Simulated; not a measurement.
# MgBiO3, HSE06: a self-consistent calculation at fixed positions

Program: an electronic-structure code (development build), plane waves with its own PAW datasets. The cell is a known structure type with other elements put in, at an estimated volume. It was generated, and needn't be a real material.

## Input

Lengths are in Å, energies in eV and positions fractional. Keys for the starting density, mixing and convergence are left out.

```yaml
crystal:
  lattice:
    - [3.941042, 0.0, 0.0]
    - [0.0, 3.941042, 0.0]
    - [0.0, 0.0, 3.941042]
  atoms:
    - { symbol: Mg, position: [0.5, 0.5, 0.5] }
    - { symbol: Bi, position: [0.0, 0.0, 0.0] }
    - { symbol: O, position: [0.5, 0.5, 0.0] }
    - { symbol: O, position: [0.0, 0.5, 0.5] }
    - { symbol: O, position: [0.5, 0.0, 0.5] }
kpoints:
  mp_grid: { grid: [3, 3, 3], shift: [0, 0, 0] }
magnetization:
  spin_polarized: false
scf:
  occupations: { method: fermi_dirac }
hamiltonian:
  pseudopotentials: { kind: paw }
  xc: hse06
basis:
  ecutwfc: 420
```

## Result

The hybrid ran on the mesh above. Its free energy and density were then corrected to a 5×5×5 mesh, by adding the change that a PBE run showed between the two meshes.

- Free energy: -16023.2941 eV per cell, -3204.6588 eV per atom (its zero depends on the PAW datasets)
- Valence electrons: 43
- k-points at the start of the run: 4
- Spin: not polarised

Electrons near each atom are the smooth valence density's integral over a sphere (radii in Å: Mg 1.40, Bi 1.40, O 0.95). The spheres may overlap, only waves up to 11 Å⁻¹ are summed, and the values aren't ionic charges.

| Atom | Electrons |
|---|---|
| Mg 1 | 10.53 |
| Bi 2 | 12.27 |
| O 3 | 5.60 |
| O 4 | 5.60 |
| O 5 | 5.60 |

Long-wave Fourier components of the smooth valence density, as its integral over the cell times exp(-iG·r), in electrons:

| h k l | d, Å | Re | Im |
|---|---|---|---|
| 0 0 1 | 3.941 | -3.40 | 0.00 |
| 0 1 0 | 3.941 | -3.40 | 0.00 |
| 1 0 0 | 3.941 | -3.40 | 0.00 |
| 0 1 1 | 2.787 | 9.87 | 0.00 |
| 0 1 -1 | 2.787 | 9.87 | 0.00 |
| 1 0 1 | 2.787 | 9.87 | 0.00 |
| 1 0 -1 | 2.787 | 9.87 | 0.00 |
| 1 1 0 | 2.787 | 9.87 | 0.00 |
| 1 -1 0 | 2.787 | 9.87 | 0.00 |
| 1 1 1 | 2.275 | 9.92 | 0.00 |
| 1 1 -1 | 2.275 | 9.92 | 0.00 |
| 1 -1 1 | 2.275 | 9.92 | 0.00 |
| 1 -1 -1 | 2.275 | 9.92 | 0.00 |
| 0 0 2 | 1.970 | 18.9 | 0.00 |

This state isn't known to be the ground state.
